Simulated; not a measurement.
# Tl4Gd8, r2SCAN: a self-consistent calculation at fixed positions

Program: an electronic-structure code (development build), plane waves with its own PAW datasets. The cell is a slab in vacuum. It was generated, and needn't be a real material.

## Input

Lengths are in Å, energies in eV and positions fractional. Keys for the starting density, mixing and convergence are left out.

```yaml
crystal:
  lattice:
    - [5.451541, 0.0, 0.0]
    - [2.77732, 4.856352, 0.0]
    - [0.0, 0.0, 21.906121]
  atoms:
    - { symbol: Tl, position: [0.348918, 0.319127, 0.025198] }
    - { symbol: Tl, position: [0.351333, 0.320851, 0.331548] }
    - { symbol: Tl, position: [0.656353, 0.685878, 0.179913] }
    - { symbol: Tl, position: [0.723876, 0.654358, 0.467509] }
    - { symbol: Gd, position: [0.34216, 0.338034, 0.187333] }
    - { symbol: Gd, position: [0.398889, 0.305145, 0.483328] }
    - { symbol: Gd, position: [0.644711, 0.665224, 0.039178] }
    - { symbol: Gd, position: [0.704742, 0.677427, 0.335833] }
    - { symbol: Gd, position: [0.027277, 0.009884, 0.257838] }
    - { symbol: Gd, position: [0.981343, 0.987255, 0.544168] }
    - { symbol: Gd, position: [0.009374, 0.983335, 0.110375] }
    - { symbol: Gd, position: [0.032313, 0.011054, 0.407242] }
kpoints:
  mp_grid: { grid: [4, 4, 1], shift: [0.5, 0.5, 0.0] }
magnetization:
  spin_polarized: false
scf:
  occupations: { method: fermi_dirac }
  lower_state_search: standard
hamiltonian:
  pseudopotentials: { kind: paw }
  xc: r2scan
basis:
  ecutwfc: 500
```

## Result

- Free energy: -120541.7933 eV per cell, -10045.1494 eV per atom (its zero depends on the PAW datasets)
- Energy extrapolated to zero smearing: -120541.3741 eV per cell
- Valence electrons: 196
- k-points at the start of the run: 8
- Spin: not polarised

Electrons near each atom are the smooth valence density's integral over a sphere (radii in Å: Tl 1.40, Gd 1.40). The spheres may overlap, only waves up to 11 Å⁻¹ are summed, and the values aren't ionic charges.

| Atom | Electrons |
|---|---|
| Tl 1 | 11.35 |
| Tl 2 | 11.49 |
| Tl 3 | 11.49 |
| Tl 4 | 11.50 |
| Gd 5 | 15.86 |
| Gd 6 | 15.91 |
| Gd 7 | 15.84 |
| Gd 8 | 15.90 |
| Gd 9 | 15.87 |
| Gd 10 | 15.89 |
| Gd 11 | 15.84 |
| Gd 12 | 15.92 |

Long-wave Fourier components of the smooth valence density, as its integral over the cell times exp(-iG·r), in electrons:

| h k l | d, Å | Re | Im |
|---|---|---|---|
| 0 0 1 | 21.906 | -22.6 | -99.3 |
| 0 0 2 | 10.953 | 27.8 | -7.78 |
| 0 0 3 | 7.302 | -14.7 | -21.3 |
| 0 0 4 | 5.476 | 19.6 | -12.1 |
| 0 1 0 | 4.856 | 12.5 | -0.38 |
| 1 1 0 | 4.775 | 7.14 | 2.25 |
| 0 1 1 | 4.741 | -13.7 | 2.49 |
| 0 1 -1 | 4.741 | -16.2 | 9.30 |
| 1 0 0 | 4.732 | 5.00 | 2.09 |
| 1 1 1 | 4.666 | -13.7 | -6.45 |
| 1 1 -1 | 4.666 | -6.37 | -8.45 |
| 1 0 1 | 4.626 | -17.2 | -3.86 |
| 1 0 -1 | 4.626 | -14.9 | -1.10 |
| 0 1 2 | 4.439 | -0.33 | -6.16 |

This state isn't known to be the ground state.
